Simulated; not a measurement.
# Mn2Al2F10, r2SCAN: a self-consistent calculation at fixed positions

Program: an electronic-structure code (development build), plane waves with its own PAW datasets. The cell is strained, with displaced atoms. It was generated, and needn't be a real material.

## Input

Lengths are in Å, energies in eV and positions fractional. Keys for the starting density, mixing and convergence are left out.

```yaml
crystal:
  lattice:
    - [3.616468, 0.015192, -0.110347]
    - [1.787348, -5.11737, -0.244477]
    - [0.293658, -0.366428, -9.64021]
  atoms:
    - { symbol: Mn, position: [0.499324, 0.008184, 0.007854] }
    - { symbol: Mn, position: [0.508754, 0.994791, 0.502621] }
    - { symbol: Al, position: [0.209735, 0.583534, 0.753653] }
    - { symbol: Al, position: [0.820252, 0.406296, 0.253698] }
    - { symbol: F, position: [0.332646, 0.353223, 0.872464] }
    - { symbol: F, position: [0.661728, 0.630876, 0.380084] }
    - { symbol: F, position: [0.635531, 0.670099, 0.113122] }
    - { symbol: F, position: [0.306638, 0.366341, 0.606543] }
    - { symbol: F, position: [0.0896, 0.861506, 0.893323] }
    - { symbol: F, position: [0.92097, 0.135776, 0.38291] }
    - { symbol: F, position: [0.899807, 0.16185, 0.117788] }
    - { symbol: F, position: [0.111605, 0.845815, 0.610567] }
    - { symbol: F, position: [0.693327, 0.627877, 0.747045] }
    - { symbol: F, position: [0.331248, 0.371526, 0.251835] }
kpoints:
  mp_grid: { grid: [5, 4, 2], shift: [0.0, 0.5, 0.5] }
magnetization:
  spin_polarized: false
scf:
  occupations: { method: fermi_dirac }
  lower_state_search: "off"
hamiltonian:
  pseudopotentials: { kind: paw }
  xc: r2scan
basis:
  ecutwfc: 500
```

## Result

- Free energy: -16995.2823 eV per cell, -1213.9487 eV per atom (its zero depends on the PAW datasets)
- Energy extrapolated to zero smearing: -16995.0441 eV per cell
- Valence electrons: 106
- k-points at the start of the run: 20
- Spin: not polarised

Electrons near each atom are the smooth valence density's integral over a sphere (radii in Å: Mn 1.40, Al 1.40, F 0.96). The spheres may overlap, only waves up to 11 Å⁻¹ are summed, and the values aren't ionic charges.

| Atom | Electrons |
|---|---|
| Mn 1 | 13.99 |
| Mn 2 | 13.83 |
| Al 3 | 4.81 |
| Al 4 | 4.45 |
| F 5 | 6.86 |
| F 6 | 6.78 |
| F 7 | 6.78 |
| F 8 | 6.75 |
| F 9 | 6.72 |
| F 10 | 6.79 |
| F 11 | 6.75 |
| F 12 | 6.78 |
| F 13 | 6.85 |
| F 14 | 6.85 |

Long-wave Fourier components of the smooth valence density, as the integral over the cell of the density times exp(-iG·r), in electrons:

| h k l | d, Å | Re | Im |
|---|---|---|---|
| 0 0 1 | 9.607 | -0.59 | -1.03 |
| 0 1 0 | 5.114 | 13.6 | 0.02 |
| 0 0 2 | 4.803 | 16.0 | -1.44 |
| 0 1 1 | 4.662 | -8.72 | -1.76 |
| 0 1 -1 | 4.379 | 11.5 | 0.47 |
| 0 1 2 | 3.640 | 33.8 | -0.17 |
| 1 0 0 | 3.418 | -19.1 | -0.97 |
| 1 1 0 | 3.393 | -12.4 | -0.45 |
| 0 1 -2 | 3.377 | 30.1 | 2.26 |
| 1 1 1 | 3.285 | -9.21 | -1.57 |
| 1 0 1 | 3.254 | 11.1 | 2.30 |
| 0 0 3 | 3.202 | -0.43 | -0.26 |
| 1 0 -1 | 3.187 | -12.7 | -0.95 |
| 1 1 -1 | 3.119 | 9.26 | 1.64 |

This state isn't known to be the ground state. Spin polarisation was switched off, and a magnetic state may lie much lower.
